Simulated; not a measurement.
# Tl8Co2Mn2, a composed functional: a self-consistent calculation at fixed positions

Program: an electronic-structure code (development build), plane waves with its own PAW datasets. The cell is a known structure type with other elements put in, at an estimated volume. It was generated, and needn't be a real material.

## Input

Lengths are in Å, energies in eV and positions fractional. Keys for the starting density, mixing and convergence are left out.

```yaml
crystal:
  lattice:
    - [0.0, 6.52103011, 0.0]
    - [6.52103011, 0.0, 0.0]
    - [3.26051505, 3.26051505, -7.05709105]
  atoms:
    - { symbol: Tl, position: [0.235, 0.345, 0.81] }
    - { symbol: Tl, position: [0.095, 0.205, 0.31] }
    - { symbol: Tl, position: [0.955, 0.845, 0.81] }
    - { symbol: Tl, position: [0.595, 0.485, 0.31] }
    - { symbol: Tl, position: [0.515, 0.905, 0.69] }
    - { symbol: Tl, position: [0.655, 0.045, 0.19] }
    - { symbol: Tl, position: [0.795, 0.405, 0.69] }
    - { symbol: Tl, position: [0.155, 0.765, 0.19] }
    - { symbol: Co, position: [0.5, 0.5, 0.0] }
    - { symbol: Co, position: [0.25, 0.75, 0.5] }
    - { symbol: Mn, position: [0.0, 0.0, 0.0] }
    - { symbol: Mn, position: [0.75, 0.25, 0.5] }
kpoints:
  mp_grid: { grid: [3, 3, 3], shift: [0.0, 0.0, 0.5] }
magnetization:
  spin_polarized: false
scf:
  occupations: { method: fermi_dirac }
  lower_state_search: "off"
hamiltonian:
  pseudopotentials: { kind: paw }
  xc:
    exchange: { pbe: { weight: 1.0, kappa: 1.218, mu: 0.1365 } }
    correlation: pbe
basis:
  ecutwfc: 420
```

## Result

- Free energy: -108370.4645 eV per cell, -9030.8720 eV per atom (its zero depends on the PAW datasets)
- Energy extrapolated to zero smearing: -108370.1997 eV per cell
- Valence electrons: 168
- k-points at the start of the run: 6
- Spin: not polarised

Electrons near each atom are the smooth valence density's integral over a sphere (radii in Å: Tl 1.40, Co 1.39, Mn 1.40). The spheres may overlap, only waves up to 11 Å⁻¹ are summed, and the values aren't ionic charges.

| Atom | Electrons |
|---|---|
| Tl 1 | 11.38 |
| Tl 2 | 11.38 |
| Tl 3 | 11.38 |
| Tl 4 | 11.38 |
| Tl 5 | 11.38 |
| Tl 6 | 11.38 |
| Tl 7 | 11.38 |
| Tl 8 | 11.38 |
| Co 9 | 16.15 |
| Co 10 | 16.15 |
| Mn 11 | 15.25 |
| Mn 12 | 15.25 |

Long-wave Fourier components of the smooth valence density, as its integral over the cell times exp(-iG·r), in electrons:

| h k l | d, Å | Re | Im |
|---|---|---|---|
| 0 1 0 | 5.920 | 1.59 | -1.59 |
| 0 1 1 | 5.920 | 1.59 | 1.59 |
| 1 0 0 | 5.920 | 1.59 | 1.59 |
| 1 0 1 | 5.920 | 1.59 | -1.59 |
| 1 1 2 | 3.860 | 51.9 | 0.00 |
| 1 1 0 | 3.860 | 51.9 | 0.00 |
| 1 -1 1 | 3.860 | 51.9 | 0.00 |
| 1 -1 -1 | 3.860 | 51.9 | 0.00 |
| 0 1 2 | 3.815 | 6.18 | -6.18 |
| 1 0 2 | 3.815 | 6.18 | 6.18 |
| 0 1 -1 | 3.815 | 6.18 | 6.18 |
| 1 0 -1 | 3.815 | 6.18 | -6.18 |
| 0 0 2 | 3.529 | 3.20 | 0.00 |
| 0 2 1 | 3.260 | 12.7 | 0.00 |

This state isn't known to be the ground state.
